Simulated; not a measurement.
# OsYBa2O6, PBE +U with spin-orbit coupling: a self-consistent calculation at fixed positions

Program: an electronic-structure code (development build), plane waves with its own PAW datasets. The cell is a known structure type with other elements put in, at an estimated volume. It was generated, and needn't be a real material.

## Input

Lengths are in Å, energies in eV and positions fractional. Keys for the starting density, mixing and convergence are left out.

```yaml
crystal:
  lattice:
    - [0.0, 4.21934506, 4.21934506]
    - [4.21934506, 0.0, 4.21934506]
    - [4.21934506, 4.21934506, 0.0]
  atoms:
    - { symbol: Os, position: [0.0, 0.0, 0.0] }
    - { symbol: "Y", position: [0.5, 0.5, 0.5] }
    - { symbol: Ba, position: [0.25, 0.25, 0.25] }
    - { symbol: Ba, position: [0.75, 0.75, 0.75] }
    - { symbol: O, position: [0.764259022, 0.235740978, 0.235740978] }
    - { symbol: O, position: [0.235740978, 0.764259022, 0.764259022] }
    - { symbol: O, position: [0.235740978, 0.764259022, 0.235740978] }
    - { symbol: O, position: [0.764259022, 0.235740978, 0.764259022] }
    - { symbol: O, position: [0.235740978, 0.235740978, 0.764259022] }
    - { symbol: O, position: [0.764259022, 0.764259022, 0.235740978] }
kpoints:
  mp_grid: { grid: [4, 4, 4], shift: [0.0, 0.0, 0.0] }
magnetization:
  noncollinear: true
  spin_orbit: true
scf:
  occupations: { method: fermi_dirac }
hamiltonian:
  pseudopotentials: { kind: paw_fr }
  xc: pbe
  hubbard:
    projectors: all-electron-ortho-atomic
    sites: [{ species: Os, l: d, u: 4.43, j: 0.8 }]
basis:
  ecutwfc: 420
```

## Result

- Free energy: -30582.9800 eV per cell, -3058.2980 eV per atom (its zero depends on the PAW datasets)
- Energy extrapolated to zero smearing: -30582.9094 eV per cell
- Valence electrons: 83
- k-points at the start of the run: 8
- Spin: spinor wavefunctions, with every site's spin moment under 0.01 μB

Electrons near each atom are the smooth valence density's integral over a sphere (radii in Å: Os 1.40, Y 1.40, Ba 1.40, O 0.95). The spheres may overlap, only waves up to 11 Å⁻¹ are summed, and the values aren't ionic charges.

| Atom | Electrons |
|---|---|
| Os 1 | 15.32 |
| Y 2 | 9.18 |
| Ba 3 | 7.35 |
| Ba 4 | 7.35 |
| O 5 | 5.69 |
| O 6 | 5.69 |
| O 7 | 5.69 |
| O 8 | 5.69 |
| O 9 | 5.69 |
| O 10 | 5.69 |

Eigenvalues of the Hubbard occupation matrices (spin and orbital together):

- Os 1 5d: 0.35 0.35 0.42 0.42 0.42 0.42 0.88 0.88 0.88 0.88

Long-wave Fourier components of the smooth valence density, as its integral over the cell times exp(-iG·r), in electrons:

| h k l | d, Å | Re | Im |
|---|---|---|---|
| 0 0 1 | 4.872 | 7.44 | 0.00 |
| 0 1 0 | 4.872 | 7.44 | 0.00 |
| 1 0 0 | 4.872 | 7.44 | 0.00 |
| 1 1 1 | 4.872 | 7.44 | 0.00 |
| 0 1 1 | 4.219 | 18.4 | 0.00 |
| 1 0 1 | 4.219 | 18.4 | 0.00 |
| 1 1 0 | 4.219 | 18.4 | 0.00 |
| 0 1 -1 | 2.983 | 12.1 | 0.00 |
| 1 0 -1 | 2.983 | 12.1 | 0.00 |
| 1 1 2 | 2.983 | 12.1 | 0.00 |
| 1 2 1 | 2.983 | 12.1 | 0.00 |
| 1 -1 0 | 2.983 | 12.1 | 0.00 |
| 2 1 1 | 2.983 | 12.1 | 0.00 |
| 0 1 2 | 2.544 | 2.38 | 0.00 |

A later search on this cell and these settings reached a state 60 meV per atom lower, so the state above isn't the ground state.
